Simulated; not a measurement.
# La3H6Sn2Au2Mg2, a composed functional: a self-consistent calculation at fixed positions

Program: an electronic-structure code (development build), plane waves with its own PAW datasets. The cell is a stack of two films. It was generated, and needn't be a real material.

## Input

Lengths are in Å, energies in eV and positions fractional. Keys for the starting density, mixing and convergence are left out.

```yaml
crystal:
  lattice:
    - [4.104087, -0.003776, -0.003231]
    - [-2.048774, -3.548606, 0.00153]
    - [-0.013443, 0.00041, 17.055408]
  atoms:
    - { symbol: La, position: [0.561024, 0.714655, 0.075918] }
    - { symbol: La, position: [0.251669, 0.080016, 0.221732] }
    - { symbol: La, position: [0.953674, 0.387298, 0.380897] }
    - { symbol: H, position: [0.259373, 0.054959, 0.115083] }
    - { symbol: H, position: [0.963427, 0.390501, 0.261202] }
    - { symbol: H, position: [0.611209, 0.708111, 0.404852] }
    - { symbol: H, position: [0.927316, 0.364665, 0.04582] }
    - { symbol: H, position: [0.619177, 0.745448, 0.19074] }
    - { symbol: H, position: [0.264924, 0.088767, 0.33885] }
    - { symbol: Sn, position: [0.487181, 0.245871, 0.547792] }
    - { symbol: Sn, position: [0.810179, 0.949449, 0.795329] }
    - { symbol: Au, position: [0.793175, 0.901845, 0.609941] }
    - { symbol: Au, position: [0.159874, 0.598153, 0.861956] }
    - { symbol: Mg, position: [0.071663, 0.549469, 0.676649] }
    - { symbol: Mg, position: [0.443863, 0.257521, 0.917495] }
kpoints:
  mp_grid: { grid: [5, 5, 1], shift: [0.5, 0.0, 0.0] }
magnetization:
  spin_polarized: false
scf:
  occupations: { method: fermi_dirac }
  lower_state_search: "off"
hamiltonian:
  pseudopotentials: { kind: paw }
  xc: { exchange: { rpw86: 0.57, b88: 0.43 }, correlation: pbe }
basis:
  ecutwfc: 420
```

## Result

- Free energy: -61384.4339 eV per cell, -4092.2956 eV per atom (its zero depends on the PAW datasets)
- Energy extrapolated to zero smearing: -61384.3351 eV per cell
- Valence electrons: 125
- k-points at the start of the run: 13
- Spin: not polarised

Electrons near each atom are the smooth valence density's integral over a sphere (radii in Å: La 1.40, H 0.66, Sn 1.40, Au 1.40, Mg 1.40). The spheres may overlap, only waves up to 11 Å⁻¹ are summed, and the values aren't ionic charges.

| Atom | Electrons |
|---|---|
| La 1 | 8.33 |
| La 2 | 8.48 |
| La 3 | 8.26 |
| H 4 | 0.79 |
| H 5 | 0.74 |
| H 6 | 0.67 |
| H 7 | 0.65 |
| H 8 | 0.75 |
| H 9 | 0.74 |
| Sn 10 | 12.46 |
| Sn 11 | 12.47 |
| Au 12 | 18.19 |
| Au 13 | 18.20 |
| Mg 14 | 9.14 |
| Mg 15 | 9.26 |

Long-wave Fourier components of the smooth valence density, as its integral over the cell times exp(-iG·r), in electrons:

| h k l | d, Å | Re | Im |
|---|---|---|---|
| 0 0 1 | 17.055 | -3.23 | 30.3 |
| 0 0 2 | 8.528 | -4.18 | -1.47 |
| 0 0 3 | 5.685 | -11.0 | 23.1 |
| 0 0 4 | 4.264 | -30.2 | -15.8 |
| 1 0 0 | 3.556 | 4.86 | 1.76 |
| 0 1 0 | 3.550 | 1.03 | 2.63 |
| 1 -1 0 | 3.550 | 0.96 | 7.34 |
| 1 0 -1 | 3.482 | 2.32 | -24.8 |
| 1 0 1 | 3.480 | -10.8 | -5.39 |
| 1 -1 -1 | 3.477 | 8.04 | 5.57 |
| 0 1 -1 | 3.476 | 3.76 | 7.36 |
| 0 1 1 | 3.476 | -19.1 | 5.46 |
| 1 -1 1 | 3.475 | -15.1 | -0.87 |
| 0 0 5 | 3.411 | 8.51 | -10.8 |

This state isn't known to be the ground state.
